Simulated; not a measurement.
# Hf4PdSi4, PBE: a self-consistent calculation at fixed positions

Program: an electronic-structure code (development build), plane waves with its own PAW datasets. The cell is a known structure type with other elements put in, then strained and with its atoms displaced. It was generated, and needn't be a real material.

## Input

Lengths are in Å, energies in eV and positions fractional. Keys for the starting density, mixing and convergence are left out.

```yaml
crystal:
  lattice:
    - [0.005079, 3.731531, -0.014246]
    - [4.807957, -1.859201, 0.011346]
    - [-1.89035, 1.894101, -8.073585]
  atoms:
    - { symbol: Hf, position: [0.119772, 0.831456, 0.607994] }
    - { symbol: Hf, position: [0.888394, 0.141319, 0.385107] }
    - { symbol: Hf, position: [0.7624, 0.310577, 0.842696] }
    - { symbol: Hf, position: [0.214126, 0.662485, 0.167163] }
    - { symbol: Pd, position: [0.982191, 0.963868, 0.978852] }
    - { symbol: Si, position: [0.365586, 0.367409, 0.632317] }
    - { symbol: Si, position: [0.630772, 0.627438, 0.386882] }
    - { symbol: Si, position: [0.459257, 0.780416, 0.87003] }
    - { symbol: Si, position: [0.54947, 0.202565, 0.139976] }
kpoints:
  mp_grid: { grid: [5, 4, 3], shift: [0.5, 0.0, 0.5] }
magnetization:
  spin_polarized: false
scf:
  occupations: { method: fermi_dirac }
  lower_state_search: "off"
hamiltonian:
  pseudopotentials: { kind: paw }
  xc: pbe
basis:
  ecutwfc: 420
```

## Result

- Free energy: -72407.0880 eV per cell, -8045.2320 eV per atom (its zero depends on the PAW datasets)
- Energy extrapolated to zero smearing: -72407.0179 eV per cell
- Valence electrons: 138
- k-points at the start of the run: 31
- Spin: not polarised

Electrons near each atom are the smooth valence density's integral over a sphere (radii in Å: Hf 1.40, Pd 1.40, Si 1.40). The spheres may overlap, only waves up to 11 Å⁻¹ are summed, and the values aren't ionic charges.

| Atom | Electrons |
|---|---|
| Hf 1 | 24.15 |
| Hf 2 | 24.12 |
| Hf 3 | 24.21 |
| Hf 4 | 24.17 |
| Pd 5 | 18.03 |
| Si 6 | 3.83 |
| Si 7 | 3.91 |
| Si 8 | 4.43 |
| Si 9 | 3.93 |

Long-wave Fourier components of the smooth valence density, as its integral over the cell times exp(-iG·r), in electrons:

| h k l | d, Å | Re | Im |
|---|---|---|---|
| 0 0 1 | 8.065 | 4.58 | 0.79 |
| 0 1 0 | 4.682 | 17.3 | 3.83 |
| 0 1 -1 | 4.525 | -19.4 | -2.94 |
| 0 0 2 | 4.032 | 1.60 | 5.16 |
| 0 1 1 | 3.698 | -2.91 | 1.57 |
| 0 1 -2 | 3.475 | -31.7 | -4.30 |
| 1 -1 1 | 3.450 | 26.4 | -1.40 |
| 1 0 0 | 3.450 | 41.8 | 1.21 |
| 1 0 1 | 3.341 | -19.8 | 1.80 |
| 1 -1 0 | 3.322 | -26.2 | -0.42 |
| 1 -1 2 | 3.040 | -0.45 | 2.63 |
| 1 0 -1 | 3.026 | 6.78 | 4.80 |
| 1 0 2 | 2.818 | -39.6 | 3.51 |
| 1 -1 -1 | 2.796 | -32.9 | -0.93 |

This state isn't known to be the ground state.
